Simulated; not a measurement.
# Rb3Cl6Ge, r2SCAN: a self-consistent calculation at fixed positions

Program: an electronic-structure code (development build), plane waves with its own PAW datasets. The cell is a known structure type with other elements put in, then strained and with its atoms displaced. It was generated, and needn't be a real material.

## Input

Lengths are in Å, energies in eV and positions fractional. Keys for the starting density, mixing and convergence are left out.

```yaml
crystal:
  lattice:
    - [0.001271, 5.264626, 5.34066]
    - [5.36658, -0.047806, 5.389737]
    - [5.374009, 5.321133, -0.055236]
  atoms:
    - { symbol: Rb, position: [0.274433, 0.235306, 0.251006] }
    - { symbol: Rb, position: [0.758845, 0.757274, 0.742709] }
    - { symbol: Rb, position: [0.488266, 0.494101, 0.518221] }
    - { symbol: Cl, position: [0.218662, 0.790795, 0.755295] }
    - { symbol: Cl, position: [0.765195, 0.236141, 0.769113] }
    - { symbol: Cl, position: [0.745562, 0.234215, 0.22578] }
    - { symbol: Cl, position: [0.213804, 0.763357, 0.241403] }
    - { symbol: Cl, position: [0.759066, 0.753504, 0.240756] }
    - { symbol: Cl, position: [0.199467, 0.217902, 0.796789] }
    - { symbol: Ge, position: [0.994415, 0.00746, 0.998178] }
kpoints:
  mp_grid: { grid: [3, 3, 3], shift: [0.0, 0.0, 0.5] }
magnetization:
  spin_polarized: false
scf:
  occupations: { method: gaussian, width: 0.1501 }
  lower_state_search: "off"
hamiltonian:
  pseudopotentials: { kind: paw }
  xc: r2scan
basis:
  ecutwfc: 500
```

## Result

- Free energy: -20654.1318 eV per cell, -2065.4132 eV per atom (its zero depends on the PAW datasets)
- Energy extrapolated to zero smearing: -20654.1016 eV per cell
- Valence electrons: 83
- k-points at the start of the run: 14
- Spin: not polarised

Electrons near each atom are the smooth valence density's integral over a sphere (radii in Å: Rb 1.40, Cl 1.28, Ge 1.40). The spheres may overlap, only waves up to 11 Å⁻¹ are summed, and the values aren't ionic charges.

| Atom | Electrons |
|---|---|
| Rb 1 | 7.42 |
| Rb 2 | 7.43 |
| Rb 3 | 7.56 |
| Cl 4 | 6.24 |
| Cl 5 | 6.25 |
| Cl 6 | 6.24 |
| Cl 7 | 6.23 |
| Cl 8 | 6.21 |
| Cl 9 | 6.28 |
| Ge 10 | 12.81 |

Long-wave Fourier components of the smooth valence density, as its integral over the cell times exp(-iG·r), in electrons:

| h k l | d, Å | Re | Im |
|---|---|---|---|
| 0 0 1 | 6.234 | 9.12 | 0.62 |
| 0 1 0 | 6.223 | 10.7 | -0.76 |
| 1 1 1 | 6.149 | 10.9 | 0.55 |
| 1 0 0 | 6.147 | 9.66 | 0.60 |
| 1 1 0 | 5.392 | 17.5 | 0.47 |
| 0 1 1 | 5.370 | 17.2 | -1.99 |
| 1 0 1 | 5.316 | 17.0 | 3.15 |
| 0 1 -1 | 3.823 | 17.8 | -3.18 |
| 1 0 -1 | 3.807 | 18.1 | -1.75 |
| 1 2 1 | 3.803 | 18.3 | -2.23 |
| 1 1 2 | 3.781 | 17.9 | -2.47 |
| 1 -1 0 | 3.775 | 17.8 | -2.19 |
| 2 1 1 | 3.749 | 18.0 | -2.02 |
| 1 1 -1 | 3.265 | 2.50 | -2.54 |

This state isn't known to be the ground state.
